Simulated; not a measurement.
# Pb2Ni3Se2YbBiAu, r2SCAN: a self-consistent calculation at fixed positions

Program: an electronic-structure code (development build), plane waves with its own PAW datasets. The cell is a stack of two films. It was generated, and needn't be a real material.

## Input

Lengths are in Å, energies in eV and positions fractional. Keys for the starting density, mixing and convergence are left out.

```yaml
crystal:
  lattice:
    - [5.417871, 0.060871, -0.04702]
    - [-2.656217, 4.690478, 0.050922]
    - [-0.08473, 0.057038, 9.607431]
  atoms:
    - { symbol: Pb, position: [0.342455, 0.844786, 0.072253] }
    - { symbol: Pb, position: [0.683904, 0.499625, 0.367977] }
    - { symbol: Ni, position: [0.836153, 0.33434, 0.075546] }
    - { symbol: Ni, position: [0.69863, 0.985619, 0.368234] }
    - { symbol: Ni, position: [0.859064, 0.826301, 0.076396] }
    - { symbol: Se, position: [0.107489, 0.1987, 0.247284] }
    - { symbol: Se, position: [0.258748, 0.78236, 0.502011] }
    - { symbol: Yb, position: [0.210936, 0.773661, 0.760932] }
    - { symbol: Bi, position: [0.890929, 0.11034, 0.867502] }
    - { symbol: Au, position: [0.566665, 0.456227, 0.679738] }
kpoints:
  mp_grid: { grid: [4, 4, 2], shift: [0.0, 0.0, 0.5] }
magnetization:
  spin_polarized: false
scf:
  occupations: { method: fermi_dirac }
  lower_state_search: standard
hamiltonian:
  pseudopotentials: { kind: paw }
  xc: r2scan
basis:
  ecutwfc: 500
```

## Result

- Free energy: -91714.1933 eV per cell, -9171.4193 eV per atom (its zero depends on the PAW datasets)
- Energy extrapolated to zero smearing: -91714.0540 eV per cell
- Valence electrons: 172
- k-points at the start of the run: 16
- Spin: not polarised

Electrons near each atom are the smooth valence density's integral over a sphere (radii in Å: Pb 1.40, Ni 1.38, Se 1.40, Yb 1.40, Bi 1.40, Au 1.40). The spheres may overlap, only waves up to 11 Å⁻¹ are summed, and the values aren't ionic charges.

| Atom | Electrons |
|---|---|
| Pb 1 | 12.06 |
| Pb 2 | 11.96 |
| Ni 3 | 17.58 |
| Ni 4 | 17.56 |
| Ni 5 | 17.66 |
| Se 6 | 15.10 |
| Se 7 | 15.11 |
| Yb 8 | 22.09 |
| Bi 9 | 12.99 |
| Au 10 | 17.74 |

Long-wave Fourier components of the smooth valence density, as its integral over the cell times exp(-iG·r), in electrons:

| h k l | d, Å | Re | Im |
|---|---|---|---|
| 0 0 1 | 9.606 | 10.2 | -9.82 |
| 0 0 2 | 4.803 | -8.01 | -6.84 |
| 1 0 0 | 4.744 | 12.4 | 14.0 |
| 0 1 0 | 4.720 | 14.2 | 19.3 |
| 1 -1 0 | 4.653 | -16.7 | 1.39 |
| 1 0 -1 | 4.270 | 3.69 | 23.5 |
| 0 1 1 | 4.256 | -8.25 | -22.1 |
| 1 0 1 | 4.238 | 55.2 | 1.71 |
| 1 -1 -1 | 4.223 | -19.4 | 18.5 |
| 0 1 -1 | 4.216 | 27.6 | 6.58 |
| 1 -1 1 | 4.153 | 17.3 | -7.36 |
| 1 0 -2 | 3.391 | 7.84 | 17.3 |
| 0 1 2 | 3.387 | 10.4 | 31.7 |
| 1 -1 -2 | 3.378 | 5.31 | 2.22 |

This state isn't known to be the ground state.
